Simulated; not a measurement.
# Cl6Co2, RPBE: a self-consistent calculation at fixed positions

Program: an electronic-structure code (development build), plane waves with its own PAW datasets. The cell is a known structure type with other elements put in, at an estimated volume. It was generated, and needn't be a real material.

## Input

Lengths are in Å, energies in eV and positions fractional. Keys for the starting density, mixing and convergence are left out.

```yaml
crystal:
  lattice:
    - [6.042349, 0.0, 0.0]
    - [-3.021174, 5.232832, 0.0]
    - [0.0, 0.0, 5.576718]
  atoms:
    - { symbol: Cl, position: [0.31, 0.0, 0.25] }
    - { symbol: Cl, position: [0.31, 0.31, 0.75] }
    - { symbol: Cl, position: [0.0, 0.31, 0.25] }
    - { symbol: Cl, position: [0.69, 0.0, 0.75] }
    - { symbol: Cl, position: [0.69, 0.69, 0.25] }
    - { symbol: Cl, position: [0.0, 0.69, 0.75] }
    - { symbol: Co, position: [0.0, 0.0, 0.0], spin: 3, spin_axis: [-0.06511, 0.94323, 0.32569] }
    - { symbol: Co, position: [0.0, 0.0, 0.5], spin: 3, spin_axis: [0.73678, -0.65289, 0.17577] }
kpoints:
  mp_grid: { grid: [4, 4, 3], shift: [0.0, 0.0, 0.5] }
magnetization:
  noncollinear: true
  spin_orbit: false
scf:
  occupations: { method: fermi_dirac }
hamiltonian:
  pseudopotentials: { kind: paw }
  xc: rpbe
basis:
  ecutwfc: 420
```

## Result

- Free energy: -16765.6347 eV per cell, -2095.7043 eV per atom (its zero depends on the PAW datasets)
- Energy extrapolated to zero smearing: -16765.6057 eV per cell
- Valence electrons: 76
- k-points at the start of the run: 8
- Spin: spinor wavefunctions, with every site's spin moment under 0.01 μB

Electrons near each atom are the smooth valence density's integral over a sphere (radii in Å: Cl 1.28, Co 1.39). The spheres may overlap, only waves up to 11 Å⁻¹ are summed, and the values aren't ionic charges.

| Atom | Electrons |
|---|---|
| Cl 1 | 6.17 |
| Cl 2 | 6.17 |
| Cl 3 | 6.17 |
| Cl 4 | 6.17 |
| Cl 5 | 6.17 |
| Cl 6 | 6.17 |
| Co 7 | 16.68 |
| Co 8 | 16.68 |

Long-wave Fourier components of the smooth valence density, as its integral over the cell times exp(-iG·r), in electrons:

| h k l | d, Å | Re | Im |
|---|---|---|---|
| 0 1 0 | 5.233 | 33.0 | 0.00 |
| 1 0 0 | 5.233 | 33.0 | 0.00 |
| 1 -1 0 | 5.233 | 33.0 | 0.00 |
| 1 1 0 | 3.021 | 14.9 | 0.00 |
| 1 -2 0 | 3.021 | 14.9 | 0.00 |
| 2 -1 0 | 3.021 | 14.9 | 0.00 |
| 0 0 2 | 2.788 | 5.17 | 0.00 |
| 1 1 1 | 2.656 | -14.4 | 0.00 |
| 1 1 -1 | 2.656 | 14.4 | 0.00 |
| 1 -2 1 | 2.656 | -14.4 | 0.00 |
| 1 -2 -1 | 2.656 | 14.4 | 0.00 |
| 2 -1 1 | 2.656 | 14.4 | 0.00 |
| 2 -1 -1 | 2.656 | -14.4 | 0.00 |
| 0 2 0 | 2.616 | 20.2 | 0.00 |

This state isn't known to be the ground state.
